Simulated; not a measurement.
# Be2Se2, r2SCAN: a self-consistent calculation at fixed positions

Program: an electronic-structure code (development build), plane waves with its own PAW datasets. The cell is strained, with displaced atoms. It was generated, and needn't be a real material.

## Input

Lengths are in Å, energies in eV and positions fractional. Keys for the starting density, mixing and convergence are left out.

```yaml
crystal:
  lattice:
    - [-2.474652, 0.010189, 2.425161]
    - [2.534571, 0.064609, 2.48508]
    - [0.05442, 5.02403, 0.074798]
  atoms:
    - { symbol: Be, position: [0.985124, 0.036872, 0.010453] }
    - { symbol: Be, position: [0.510059, 0.468665, 0.46638] }
    - { symbol: Se, position: [0.960746, 0.438173, 0.220088] }
    - { symbol: Se, position: [0.520549, 0.993502, 0.756639] }
kpoints:
  mp_grid: { grid: [5, 5, 4], shift: [0.0, 0.0, 0.0] }
magnetization:
  spin_polarized: false
scf:
  occupations: { method: fermi_dirac }
  lower_state_search: "off"
hamiltonian:
  pseudopotentials: { kind: paw }
  xc: r2scan
basis:
  ecutwfc: 500
```

## Result

- Free energy: -11145.0546 eV per cell, -2786.2637 eV per atom (its zero depends on the PAW datasets)
- Energy extrapolated to zero smearing: -11145.0546 eV per cell
- Valence electrons: 36
- k-points at the start of the run: 51
- Spin: not polarised

Electrons near each atom are the smooth valence density's integral over a sphere (radii in Å: Be 1.31, Se 1.40). The spheres may overlap, only waves up to 11 Å⁻¹ are summed, and the values aren't ionic charges.

| Atom | Electrons |
|---|---|
| Be 1 | 2.97 |
| Be 2 | 2.30 |
| Se 3 | 15.59 |
| Se 4 | 15.36 |

Long-wave Fourier components of the smooth valence density, as the integral over the cell of the density times exp(-iG·r), in electrons:

| h k l | d, Å | Re | Im |
|---|---|---|---|
| 0 0 1 | 5.021 | 3.19 | -0.05 |
| 0 1 0 | 3.547 | 0.91 | -4.47 |
| 1 0 0 | 3.464 | -0.21 | 4.58 |
| 0 1 1 | 2.948 | -4.91 | 20.0 |
| 1 0 1 | 2.860 | 3.67 | -20.0 |
| 0 1 -1 | 2.849 | 3.98 | -21.0 |
| 1 0 -1 | 2.843 | 1.25 | 21.1 |
| 0 0 2 | 2.511 | -18.0 | -2.64 |
| 1 -1 0 | 2.504 | -18.4 | 3.01 |
| 1 1 0 | 2.454 | -16.4 | -4.79 |
| 1 -1 -1 | 2.260 | -1.71 | 0.63 |
| 1 1 1 | 2.231 | -7.52 | -2.82 |
| 1 -1 1 | 2.222 | -2.19 | 0.36 |
| 1 1 -1 | 2.179 | 4.16 | 0.79 |

This state isn't known to be the ground state.
